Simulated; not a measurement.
# RbHgN3O6, r2SCAN: a self-consistent calculation at fixed positions

Program: an electronic-structure code (development build), plane waves with its own PAW datasets. The cell matches entry 1010349 of the Crystallography Open Database, at 1.002 times its volume per atom.

## Input

Lengths are in Å, energies in eV and positions fractional. Keys for the starting density, mixing and convergence are left out.

```yaml
crystal:
  lattice:
    - [5.453362, 0.0, 0.0]
    - [0.0, 5.453362, 0.0]
    - [0.0, 0.0, 5.453362]
  atoms:
    - { symbol: Rb, position: [0.0, 0.0, 0.0] }
    - { symbol: Hg, position: [0.5, 0.5, 0.5] }
    - { symbol: "N", position: [0.0, 0.5, 0.5] }
    - { symbol: "N", position: [0.5, 0.0, 0.5] }
    - { symbol: "N", position: [0.5, 0.5, 0.0] }
    - { symbol: O, position: [0.0, 0.24, 0.5] }
    - { symbol: O, position: [0.0, 0.76, 0.5] }
    - { symbol: O, position: [0.5, 0.0, 0.24] }
    - { symbol: O, position: [0.5, 0.0, 0.76] }
    - { symbol: O, position: [0.24, 0.5, 0.0] }
    - { symbol: O, position: [0.76, 0.5, 0.0] }
kpoints:
  mp_grid: { grid: [4, 4, 4], shift: [0.0, 0.0, 0.0] }
magnetization:
  spin_polarized: false
scf:
  occupations: { method: fermi_dirac }
  lower_state_search: "off"
hamiltonian:
  pseudopotentials: { kind: paw }
  xc: r2scan
total_charge: 2
basis:
  ecutwfc: 500
```

## Result

- Free energy: -21655.9987 eV per cell, -1968.7272 eV per atom (its zero depends on the PAW datasets)
- Energy extrapolated to zero smearing: -21655.8080 eV per cell
- Valence electrons: 78
- k-points at the start of the run: 11
- Spin: not polarised

Electrons near each atom are the smooth valence density's integral over a sphere (radii in Å: Rb 1.40, Hg 1.40, N 1.02, O 0.95). The spheres may overlap, only waves up to 11 Å⁻¹ are summed, and the values aren't ionic charges.

| Atom | Electrons |
|---|---|
| Rb 1 | 7.42 |
| Hg 2 | 18.31 |
| N 3 | 4.86 |
| N 4 | 4.86 |
| N 5 | 4.86 |
| O 6 | 5.44 |
| O 7 | 5.44 |
| O 8 | 5.44 |
| O 9 | 5.44 |
| O 10 | 5.44 |
| O 11 | 5.44 |

Long-wave Fourier components of the smooth valence density, as its integral over the cell times exp(-iG·r), in electrons:

| h k l | d, Å | Re | Im |
|---|---|---|---|
| 0 0 1 | 5.453 | -13.7 | 0.00 |
| 0 1 0 | 5.453 | -13.7 | 0.00 |
| 1 0 0 | 5.453 | -13.7 | 0.00 |
| 0 1 1 | 3.856 | 6.98 | 0.00 |
| 0 1 -1 | 3.856 | 6.98 | 0.00 |
| 1 0 1 | 3.856 | 6.98 | 0.00 |
| 1 0 -1 | 3.856 | 6.98 | 0.00 |
| 1 1 0 | 3.856 | 6.98 | 0.00 |
| 1 -1 0 | 3.856 | 6.98 | 0.00 |
| 1 1 1 | 3.148 | -0.77 | 0.00 |
| 1 1 -1 | 3.148 | -0.77 | 0.00 |
| 1 -1 1 | 3.148 | -0.77 | 0.00 |
| 1 -1 -1 | 3.148 | -0.77 | 0.00 |
| 0 0 2 | 2.727 | 31.0 | 0.00 |

This state isn't known to be the ground state.
